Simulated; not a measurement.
# Ho2O2Cl2, PBE +U: a self-consistent calculation at fixed positions

Program: an electronic-structure code (development build), plane waves with its own PAW datasets. The cell is a slab in vacuum. It was generated, and needn't be a real material.

## Input

Lengths are in Å, energies in eV and positions fractional. Keys for the starting density, mixing and convergence are left out.

```yaml
crystal:
  lattice:
    - [3.993519, 0.0, 0.0]
    - [-0.035594, -6.755895, 0.0]
    - [0.0, 0.0, 14.718751]
  atoms:
    - { symbol: Ho, position: [0.036281, 0.181628, 0.19816], spin: 4.0 }
    - { symbol: Ho, position: [0.512206, 0.833072, 0.064592], spin: -4.0 }
    - { symbol: O, position: [0.016299, 0.013347, 0.065143] }
    - { symbol: O, position: [0.541139, 0.003965, 0.197853] }
    - { symbol: Cl, position: [0.034829, 0.652293, 0.198989] }
    - { symbol: Cl, position: [0.507598, 0.380261, 0.068034] }
kpoints:
  mp_grid: { grid: [5, 3, 1], shift: [0.0, 0.5, 0.0] }
magnetization:
  spin_polarized: true
scf:
  occupations: { method: fermi_dirac, width: 0.0101 }
hamiltonian:
  pseudopotentials: { kind: paw }
  xc: pbe
  hubbard:
    projectors: atomic
    sites: [{ species: Ho, l: f, u: 7.95, j: 0.83 }]
basis:
  ecutwfc: 420
```

## Result

- Free energy: -25942.3552 eV per cell, -4323.7259 eV per atom (its zero depends on the PAW datasets)
- Energy extrapolated to zero smearing: -25942.3552 eV per cell
- Valence electrons: 68
- k-points at the start of the run: 8
- Spin: collinear
- Total spin moment of the cell: about 0.0 μB

Electrons near each atom are the smooth valence density's integral over a sphere (radii in Å: Ho 1.40, O 0.95, Cl 1.28). The spheres may overlap, only waves up to 11 Å⁻¹ are summed, and the values aren't ionic charges. The spin moments are the program's own, from other spheres that don't overlap.

| Atom | Electrons | Spin moment, μB |
|---|---|---|
| Ho 1 | 18.63 | 3.96 |
| Ho 2 | 18.62 | -3.96 |
| O 3 | 5.61 | 0.01 |
| O 4 | 5.61 | -0.01 |
| Cl 5 | 6.19 | 0.00 |
| Cl 6 | 6.19 | 0.00 |

Long-wave Fourier components of the smooth valence density, as the integral over the cell of the density times exp(-iG·r), in electrons:

| h k l | d, Å | Re | Im |
|---|---|---|---|
| 0 0 1 | 14.719 | 41.1 | -44.8 |
| 0 0 2 | 7.359 | -3.61 | -41.9 |
| 0 1 0 | 6.756 | 20.5 | -0.57 |
| 0 1 1 | 6.140 | 6.29 | -7.22 |
| 0 1 -1 | 6.140 | 19.2 | 19.5 |
| 0 1 2 | 4.977 | 0.18 | 2.79 |
| 0 1 -2 | 4.977 | -1.26 | 28.9 |
| 0 0 3 | 4.906 | -14.1 | -10.8 |
| 1 0 0 | 3.994 | -0.32 | -2.35 |
| 0 1 3 | 3.970 | 10.9 | 8.38 |
| 0 1 -3 | 3.970 | -19.0 | 16.2 |
| 1 0 1 | 3.854 | -11.5 | -7.95 |
| 1 0 -1 | 3.854 | -6.21 | 7.47 |
| 0 0 4 | 3.680 | 4.83 | -0.82 |

This state isn't known to be the ground state. An open f shell has many self-consistent states, and a run often ends in a higher one.
